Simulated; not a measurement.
# Nb2S2C, PBE +U: a self-consistent calculation at fixed positions

Program: an electronic-structure code (development build), plane waves with its own PAW datasets. The cell is strained, with displaced atoms. It was generated, and needn't be a real material.

## Input

Lengths are in Å, energies in eV and positions fractional. Keys for the starting density, mixing and convergence are left out.

```yaml
crystal:
  lattice:
    - [3.156745, 0.096928, -0.010112]
    - [-1.494431, 2.643632, 0.090161]
    - [-0.02644, 0.256934, 8.377943]
  atoms:
    - { symbol: Nb, position: [0.342231, 0.682727, 0.146303], spin: 1, spin_axis: [-0.65755, -0.74589, 0.10621] }
    - { symbol: Nb, position: [0.681657, 0.335556, 0.864946], spin: 1, spin_axis: [0.15128, -0.53633, -0.83034] }
    - { symbol: S, position: [0.335311, 0.664157, 0.672067] }
    - { symbol: S, position: [0.635644, 0.315391, 0.332583] }
    - { symbol: C, position: [0.995133, 0.997049, 0.002287] }
kpoints:
  mp_grid: { grid: [6, 7, 2], shift: [0.0, 0.5, 0.0] }
magnetization:
  noncollinear: true
  spin_orbit: false
scf:
  occupations: { method: fermi_dirac, width: 0.0313 }
hamiltonian:
  pseudopotentials: { kind: paw }
  xc: pbe
  hubbard:
    sites: [{ species: Nb, l: d, u_eff: 2.41 }]
    projectors: all-electron-ortho-atomic
basis:
  ecutwfc: 420
```

## Result

- Free energy: -11157.1988 eV per cell, -2231.4398 eV per atom (its zero depends on the PAW datasets)
- Energy extrapolated to zero smearing: -11157.1983 eV per cell
- Valence electrons: 42
- k-points at the start of the run: 84
- Spin: spinor wavefunctions, with every site's spin moment under 0.01 μB

Electrons near each atom are the smooth valence density's integral over a sphere (radii in Å: Nb 1.40, S 1.32, C 1.06). The spheres may overlap, only waves up to 11 Å⁻¹ are summed, and the values aren't ionic charges.

| Atom | Electrons |
|---|---|
| Nb 1 | 11.98 |
| Nb 2 | 11.97 |
| S 3 | 5.54 |
| S 4 | 5.61 |
| C 5 | 4.23 |

Eigenvalues of the Hubbard occupation matrices (spin and orbital together):

- Nb 1 4d: 0.37 0.37 0.40 0.40 0.41 0.41 0.43 0.43 0.46 0.46
- Nb 2 4d: 0.36 0.36 0.40 0.40 0.40 0.40 0.43 0.43 0.46 0.46

Long-wave Fourier components of the smooth valence density, as its integral over the cell times exp(-iG·r), in electrons:

| h k l | d, Å | Re | Im |
|---|---|---|---|
| 0 0 1 | 8.365 | 13.4 | -0.51 |
| 0 0 2 | 4.183 | -4.60 | 0.28 |
| 1 0 0 | 2.795 | -6.53 | 0.28 |
| 0 0 3 | 2.788 | -4.08 | 0.87 |
| 0 1 0 | 2.684 | -5.31 | 0.22 |
| 1 0 1 | 2.671 | -5.24 | 1.66 |
| 1 -1 0 | 2.647 | -6.23 | 0.09 |
| 1 0 -1 | 2.632 | 4.59 | -0.30 |
| 0 1 1 | 2.604 | 4.29 | -0.53 |
| 1 -1 -1 | 2.553 | -5.22 | 0.02 |
| 0 1 -1 | 2.511 | -5.00 | 0.60 |
| 1 -1 1 | 2.496 | 2.98 | -0.20 |
| 1 0 2 | 2.351 | -6.71 | 1.04 |
| 0 1 2 | 2.326 | 13.9 | -1.11 |

This state isn't known to be the ground state.
